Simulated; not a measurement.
# B2C4N2, BLYP: a self-consistent calculation at fixed positions

Program: an electronic-structure code (development build), plane waves with its own PAW datasets. The cell is strained, with displaced atoms. It was generated, and needn't be a real material.

## Input

Lengths are in Å, energies in eV and positions fractional. Keys for the starting density, mixing and convergence are left out.

```yaml
crystal:
  lattice:
    - [2.564396, -0.000361, -0.001428]
    - [-0.000715, 5.080753, -0.005477]
    - [-0.002026, -0.003925, 3.646216]
  atoms:
    - { symbol: B, position: [0.489622, 0.001417, 0.102748] }
    - { symbol: B, position: [0.470031, 0.503306, 0.136159] }
    - { symbol: C, position: [0.98614, 0.994869, 0.862277] }
    - { symbol: C, position: [0.991119, 0.485468, 0.866357] }
    - { symbol: C, position: [0.004234, 0.246923, 0.636108] }
    - { symbol: C, position: [0.987389, 0.752441, 0.623813] }
    - { symbol: "N", position: [0.492888, 0.244667, 0.362725] }
    - { symbol: "N", position: [0.505971, 0.760609, 0.378911] }
kpoints:
  mp_grid: { grid: [7, 4, 5], shift: [0.5, 0.5, 0.5] }
magnetization:
  spin_polarized: false
scf:
  occupations: { method: methfessel_paxton, width: 0.1949 }
  lower_state_search: "off"
hamiltonian:
  pseudopotentials: { kind: paw }
  xc: blyp
basis:
  ecutwfc: 420
```

## Result

- Free energy: -2090.0713 eV per cell, -261.2589 eV per atom (its zero depends on the PAW datasets)
- Energy extrapolated to zero smearing: -2090.0713 eV per cell
- Valence electrons: 32
- k-points at the start of the run: 70
- Spin: not polarised

Electrons near each atom are the smooth valence density's integral over a sphere (radii in Å: B 1.15, C 1.06, N 1.02). The spheres may overlap, only waves up to 11 Å⁻¹ are summed, and the values aren't ionic charges.

| Atom | Electrons |
|---|---|
| B 1 | 4.36 |
| B 2 | 4.18 |
| C 3 | 4.83 |
| C 4 | 4.65 |
| C 5 | 4.49 |
| C 6 | 4.50 |
| N 7 | 5.36 |
| N 8 | 5.42 |

Long-wave Fourier components of the smooth valence density, as the integral over the cell of the density times exp(-iG·r), in electrons:

| h k l | d, Å | Re | Im |
|---|---|---|---|
| 0 1 0 | 5.081 | 0.56 | -0.19 |
| 0 0 1 | 3.646 | -2.35 | 0.32 |
| 0 1 -1 | 2.965 | -0.11 | -0.51 |
| 0 1 1 | 2.959 | -0.15 | -0.36 |
| 1 0 0 | 2.564 | -0.21 | 0.10 |
| 0 2 0 | 2.540 | -3.02 | 0.62 |
| 1 -1 0 | 2.290 | 0.17 | 0.27 |
| 1 1 0 | 2.289 | -0.55 | 0.05 |
| 1 0 -1 | 2.099 | 2.66 | -8.56 |
| 1 0 1 | 2.096 | 1.97 | 8.50 |
| 0 2 -1 | 2.087 | 8.15 | -2.53 |
| 0 2 1 | 2.082 | 7.76 | 2.78 |
| 1 1 -1 | 1.940 | -0.04 | -0.08 |
| 1 -1 -1 | 1.939 | 0.06 | -0.09 |

This state isn't known to be the ground state.
